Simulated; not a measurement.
# Zr4Pd12, a composed functional: a self-consistent calculation at fixed positions

Program: an electronic-structure code (development build), plane waves with its own PAW datasets. The cell is disordered. It was generated, and needn't be a real material.

## Input

Lengths are in Å, energies in eV and positions fractional. Keys for the starting density, mixing and convergence are left out.

```yaml
crystal:
  lattice:
    - [6.480638, -0.093279, 1.458444]
    - [-0.250945, 6.570757, -0.793488]
    - [0.552858, -0.497463, 6.453831]
  atoms:
    - { symbol: Zr, position: [0.272643, 0.768729, 0.319755] }
    - { symbol: Zr, position: [0.418472, 0.150902, 0.218022] }
    - { symbol: Zr, position: [0.640946, 0.526376, 0.181006] }
    - { symbol: Zr, position: [0.307395, 0.419609, 0.977782] }
    - { symbol: Pd, position: [0.864431, 0.953402, 0.05879] }
    - { symbol: Pd, position: [0.522934, 0.382852, 0.556339] }
    - { symbol: Pd, position: [0.686087, 0.878731, 0.426346] }
    - { symbol: Pd, position: [0.211559, 0.881684, 0.746268] }
    - { symbol: Pd, position: [0.787013, 0.348012, 0.76783] }
    - { symbol: Pd, position: [0.868259, 0.212155, 0.378213] }
    - { symbol: Pd, position: [0.640916, 0.686425, 0.785378] }
    - { symbol: Pd, position: [0.008473, 0.609307, 0.912346] }
    - { symbol: Pd, position: [0.893295, 0.98494, 0.683184] }
    - { symbol: Pd, position: [0.151162, 0.401545, 0.541025] }
    - { symbol: Pd, position: [0.519933, 0.078409, 0.784231] }
    - { symbol: Pd, position: [0.902712, 0.587023, 0.42606] }
kpoints:
  mp_grid: { grid: [3, 3, 3], shift: [0.5, 0.0, 0.5] }
magnetization:
  spin_polarized: false
scf:
  occupations: { method: fermi_dirac }
  lower_state_search: "off"
hamiltonian:
  pseudopotentials: { kind: paw }
  xc: { exchange: pbe, correlation: pbe }
basis:
  ecutwfc: 420
```

## Result

- Free energy: -100403.3413 eV per cell, -6275.2088 eV per atom (its zero depends on the PAW datasets)
- Energy extrapolated to zero smearing: -100403.1249 eV per cell
- Valence electrons: 264
- k-points at the start of the run: 14
- Spin: not polarised

Electrons near each atom are the smooth valence density's integral over a sphere (radii in Å: Zr 1.40, Pd 1.40). The spheres may overlap, only waves up to 11 Å⁻¹ are summed, and the values aren't ionic charges.

| Atom | Electrons |
|---|---|
| Zr 1 | 10.20 |
| Zr 2 | 10.25 |
| Zr 3 | 10.40 |
| Zr 4 | 10.23 |
| Pd 5 | 17.63 |
| Pd 6 | 17.78 |
| Pd 7 | 17.81 |
| Pd 8 | 17.58 |
| Pd 9 | 18.03 |
| Pd 10 | 17.78 |
| Pd 11 | 17.63 |
| Pd 12 | 17.79 |
| Pd 13 | 17.79 |
| Pd 14 | 17.66 |
| Pd 15 | 17.86 |
| Pd 16 | 17.78 |

Long-wave Fourier components of the smooth valence density, as the integral over the cell of the density times exp(-iG·r), in electrons:

| h k l | d, Å | Re | Im |
|---|---|---|---|
| 0 1 0 | 6.491 | -5.57 | 3.72 |
| 1 0 0 | 6.332 | 12.1 | 44.9 |
| 0 0 1 | 6.087 | -28.7 | 38.7 |
| 1 0 1 | 5.220 | -3.90 | -11.1 |
| 0 1 -1 | 4.914 | 11.3 | 10.5 |
| 1 -1 0 | 4.575 | -3.36 | -4.87 |
| 1 1 0 | 4.491 | -4.44 | 23.0 |
| 1 -1 1 | 4.462 | 19.9 | -22.0 |
| 0 1 1 | 4.081 | 5.71 | 18.5 |
| 1 0 -1 | 3.859 | 0.00 | -6.66 |
| 1 1 1 | 3.762 | 3.35 | 14.4 |
| 1 1 -1 | 3.482 | 1.24 | 2.99 |
| 0 2 0 | 3.245 | 21.7 | 20.2 |
| 2 0 1 | 3.223 | 28.1 | 13.4 |

This state isn't known to be the ground state.
